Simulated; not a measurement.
# Pr8Pd8Sn8, revPBE: a self-consistent calculation at fixed positions

Program: an electronic-structure code (development build), plane waves with its own PAW datasets. The cell is a slab in vacuum. It was generated, and needn't be a real material.

## Input

Lengths are in Å, energies in eV and positions fractional. Keys for the starting density, mixing and convergence are left out.

```yaml
crystal:
  lattice:
    - [7.357391, 0.0, 0.0]
    - [0.066971, 4.830264, 0.0]
    - [0.0, 0.0, 31.81437694]
  atoms:
    - { symbol: Pr, position: [0.044934, 0.212349, 0.42746693] }
    - { symbol: Pr, position: [0.037147, 0.166531, 0.67605175] }
    - { symbol: Pr, position: [0.454985, 0.758448, 0.30510636] }
    - { symbol: Pr, position: [0.5154, 0.720268, 0.54180042] }
    - { symbol: Pr, position: [0.512626, 0.238159, 0.46378544] }
    - { symbol: Pr, position: [0.463723, 0.22785, 0.70295711] }
    - { symbol: Pr, position: [0.968981, 0.695506, 0.31870458] }
    - { symbol: Pr, position: [0.011921, 0.750435, 0.58701231] }
    - { symbol: Pd, position: [0.180245, 0.200135, 0.27222617] }
    - { symbol: Pd, position: [0.196253, 0.228432, 0.52050432] }
    - { symbol: Pd, position: [0.321365, 0.761556, 0.4032826] }
    - { symbol: Pd, position: [0.292529, 0.658475, 0.65805189] }
    - { symbol: Pd, position: [0.686456, 0.205787, 0.36206433] }
    - { symbol: Pd, position: [0.747495, 0.229441, 0.61104677] }
    - { symbol: Pd, position: [0.777439, 0.724195, 0.48500185] }
    - { symbol: Pd, position: [0.824536, 0.682591, 0.73112293] }
    - { symbol: Sn, position: [0.340704, 0.280747, 0.35778137] }
    - { symbol: Sn, position: [0.331046, 0.234245, 0.60674995] }
    - { symbol: Sn, position: [0.187878, 0.725693, 0.48182342] }
    - { symbol: Sn, position: [0.206383, 0.691052, 0.73282519] }
    - { symbol: Sn, position: [0.810725, 0.245928, 0.26717481] }
    - { symbol: Sn, position: [0.810088, 0.199245, 0.53216723] }
    - { symbol: Sn, position: [0.678933, 0.724437, 0.40714714] }
    - { symbol: Sn, position: [0.75083, 0.724256, 0.65142734] }
kpoints:
  mp_grid: { grid: [3, 4, 1], shift: [0.0, 0.5, 0.0] }
magnetization:
  spin_polarized: false
scf:
  occupations: { method: fermi_dirac }
  lower_state_search: "off"
hamiltonian:
  pseudopotentials: { kind: paw }
  xc: revpbe
efield:
  axis: 3
  dipole_correction: true
basis:
  ecutwfc: 420
```

## Result

- Free energy: -159609.4523 eV per cell, -6650.3938 eV per atom (its zero depends on the PAW datasets)
- Energy extrapolated to zero smearing: -159607.6394 eV per cell
- Valence electrons: 360
- k-points at the start of the run: 6
- Spin: not polarised

Electrons near each atom are the smooth valence density's integral over a sphere (radii in Å: Pr 1.40, Pd 1.40, Sn 1.40). The spheres may overlap, only waves up to 11 Å⁻¹ are summed, and the values aren't ionic charges.

| Atom | Electrons |
|---|---|
| Pr 1 | 10.41 |
| Pr 2 | 10.49 |
| Pr 3 | 10.41 |
| Pr 4 | 10.51 |
| Pr 5 | 10.48 |
| Pr 6 | 10.44 |
| Pr 7 | 10.37 |
| Pr 8 | 10.48 |
| Pd 9 | 17.15 |
| Pd 10 | 17.33 |
| Pd 11 | 17.36 |
| Pd 12 | 17.47 |
| Pd 13 | 17.27 |
| Pd 14 | 17.37 |
| Pd 15 | 17.42 |
| Pd 16 | 17.16 |
| Sn 17 | 12.44 |
| Sn 18 | 12.34 |
| Sn 19 | 12.45 |
| Sn 20 | 12.39 |
| Sn 21 | 12.21 |
| Sn 22 | 12.45 |
| Sn 23 | 12.39 |
| Sn 24 | 12.43 |

Long-wave Fourier components of the smooth valence density, as its integral over the cell times exp(-iG·r), in electrons:

| h k l | d, Å | Re | Im |
|---|---|---|---|
| 0 0 1 | 31.814 | -227 | 7.47 |
| 0 0 2 | 15.907 | -0.31 | -4.16 |
| 0 0 3 | 10.605 | 66.6 | -5.89 |
| 0 0 4 | 7.954 | 9.68 | 11.3 |
| 1 0 0 | 7.357 | 3.85 | -4.61 |
| 1 0 1 | 7.168 | 2.91 | 10.1 |
| 1 0 -1 | 7.168 | 8.53 | -9.74 |
| 1 0 2 | 6.677 | -7.79 | -10.9 |
| 1 0 -2 | 6.677 | -14.1 | 23.8 |
| 0 0 5 | 6.363 | -44.4 | -8.21 |
| 1 0 3 | 6.045 | -15.0 | 12.0 |
| 1 0 -3 | 6.045 | -7.52 | -21.4 |
| 1 0 4 | 5.401 | 40.3 | -11.0 |
| 1 0 -4 | 5.401 | 25.2 | -0.05 |

This state isn't known to be the ground state.
